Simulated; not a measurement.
# Fe4S4, PBE: a self-consistent calculation at fixed positions

Program: an electronic-structure code (development build), plane waves with its own PAW datasets. The cell is strained, with displaced atoms. It was generated, and needn't be a real material.

## Input

Lengths are in Å, energies in eV and positions fractional. Keys for the starting density, mixing and convergence are left out.

```yaml
crystal:
  lattice:
    - [3.642881, -0.002473, -4.981255]
    - [0.000313, 3.645406, 0.002038]
    - [3.641907, 0.003098, 4.980542]
  atoms:
    - { symbol: Fe, position: [0.394798, 0.197363, 0.355305] }
    - { symbol: Fe, position: [0.844823, 0.256931, 0.863459] }
    - { symbol: Fe, position: [0.150941, 0.763064, 0.114675] }
    - { symbol: Fe, position: [0.651103, 0.804074, 0.621486] }
    - { symbol: S, position: [0.516784, 0.340367, 0.766512] }
    - { symbol: S, position: [0.000879, 0.312695, 0.256704] }
    - { symbol: S, position: [0.982447, 0.693256, 0.725834] }
    - { symbol: S, position: [0.486958, 0.783628, 0.209341] }
kpoints:
  mp_grid: { grid: [3, 5, 3], shift: [0.5, 0.0, 0.5] }
magnetization:
  spin_polarized: false
scf:
  occupations: { method: fermi_dirac, width: 0.1094 }
  lower_state_search: "off"
hamiltonian:
  pseudopotentials: { kind: paw }
  xc: pbe
basis:
  ecutwfc: 420
```

## Result

- Free energy: -21531.1671 eV per cell, -2691.3959 eV per atom (its zero depends on the PAW datasets)
- Energy extrapolated to zero smearing: -21531.0371 eV per cell
- Valence electrons: 88
- k-points at the start of the run: 23
- Spin: not polarised

Electrons near each atom are the smooth valence density's integral over a sphere (radii in Å: Fe 1.40, S 1.32). The spheres may overlap, only waves up to 11 Å⁻¹ are summed, and the values aren't ionic charges.

| Atom | Electrons |
|---|---|
| Fe 1 | 16.35 |
| Fe 2 | 16.62 |
| Fe 3 | 16.39 |
| Fe 4 | 16.50 |
| S 5 | 5.71 |
| S 6 | 5.38 |
| S 7 | 5.76 |
| S 8 | 5.99 |

Long-wave Fourier components of the smooth valence density, as the integral over the cell of the density times exp(-iG·r), in electrons:

| h k l | d, Å | Re | Im |
|---|---|---|---|
| 1 0 0 | 5.881 | -3.29 | 3.73 |
| 0 0 1 | 5.880 | 1.76 | 0.07 |
| 1 0 -1 | 4.981 | 53.6 | -7.47 |
| 0 1 0 | 3.645 | 5.23 | 0.45 |
| 1 0 1 | 3.642 | -9.24 | -0.45 |
| 0 1 1 | 3.099 | -4.63 | -3.21 |
| 1 -1 0 | 3.099 | -9.74 | -2.93 |
| 1 1 0 | 3.098 | -2.57 | 1.49 |
| 0 1 -1 | 3.097 | -4.66 | 3.35 |
| 2 0 -1 | 3.022 | -5.67 | 5.48 |
| 1 0 -2 | 3.021 | 4.23 | 1.39 |
| 1 -1 -1 | 2.943 | -4.66 | -3.30 |
| 2 0 0 | 2.940 | 0.92 | 0.47 |
| 1 1 -1 | 2.940 | 20.0 | -4.35 |

This state isn't known to be the ground state. Spin polarisation was switched off, and a magnetic state may lie much lower.
